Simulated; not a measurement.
# S4Ga2Ag2, PBE: a self-consistent calculation at fixed positions

Program: an electronic-structure code (development build), plane waves with its own PAW datasets. The cell is strained, with displaced atoms. It was generated, and needn't be a real material.

## Input

Lengths are in Å, energies in eV and positions fractional. Keys for the starting density, mixing and convergence are left out.

```yaml
crystal:
  lattice:
    - [4.053747, 4.228292, -0.127858]
    - [4.058542, -4.233097, 0.000637]
    - [3.9822, 0.075836, -4.948693]
  atoms:
    - { symbol: S, position: [0.981519, 0.653597, 0.821934] }
    - { symbol: S, position: [0.705342, 0.036461, 0.211159] }
    - { symbol: Ga, position: [0.581836, 0.342801, 0.971263] }
    - { symbol: Ga, position: [0.342489, 0.589761, 0.501859] }
    - { symbol: S, position: [0.471262, 0.238169, 0.767347] }
    - { symbol: S, position: [0.23, 0.50433, 0.243802] }
    - { symbol: Ag, position: [0.098965, 0.884448, 0.004357] }
    - { symbol: Ag, position: [0.925207, 0.098903, 0.499095] }
kpoints:
  mp_grid: { grid: [4, 4, 4], shift: [0.5, 0.0, 0.5] }
magnetization:
  spin_polarized: false
scf:
  occupations: { method: methfessel_paxton, width: 0.0542 }
  lower_state_search: "off"
hamiltonian:
  pseudopotentials: { kind: paw }
  xc: pbe
basis:
  ecutwfc: 420
```

## Result

- Free energy: -26357.3898 eV per cell, -3294.6737 eV per atom (its zero depends on the PAW datasets)
- Energy extrapolated to zero smearing: -26357.3898 eV per cell
- Valence electrons: 88
- k-points at the start of the run: 32
- Spin: not polarised

Electrons near each atom are the smooth valence density's integral over a sphere (radii in Å: S 1.32, Ga 1.40, Ag 1.40). The spheres may overlap, only waves up to 11 Å⁻¹ are summed, and the values aren't ionic charges.

| Atom | Electrons |
|---|---|
| S 1 | 5.40 |
| S 2 | 5.38 |
| Ga 3 | 12.57 |
| Ga 4 | 12.05 |
| S 5 | 5.70 |
| S 6 | 5.51 |
| Ag 7 | 18.29 |
| Ag 8 | 18.06 |

Long-wave Fourier components of the smooth valence density, as the integral over the cell of the density times exp(-iG·r), in electrons:

| h k l | d, Å | Re | Im |
|---|---|---|---|
| 0 1 0 | 5.071 | 7.57 | -3.73 |
| 1 0 1 | 5.070 | -4.51 | -3.10 |
| 0 1 1 | 4.977 | 4.13 | 2.72 |
| 1 0 0 | 4.972 | 11.3 | -6.27 |
| 0 0 1 | 4.884 | 3.46 | 1.19 |
| 1 -1 0 | 4.229 | 7.23 | -1.36 |
| 1 1 1 | 4.057 | -1.20 | 5.55 |
| 1 -1 1 | 3.248 | 8.47 | -43.1 |
| 1 -1 -1 | 3.149 | -15.1 | -44.2 |
| 1 1 2 | 3.121 | 41.9 | -1.58 |
| 1 1 0 | 3.120 | 39.3 | 17.7 |
| 0 2 1 | 2.929 | -9.67 | 30.2 |
| 2 0 1 | 2.926 | 3.10 | -27.7 |
| 1 0 2 | 2.872 | 8.66 | -5.69 |

This state isn't known to be the ground state.
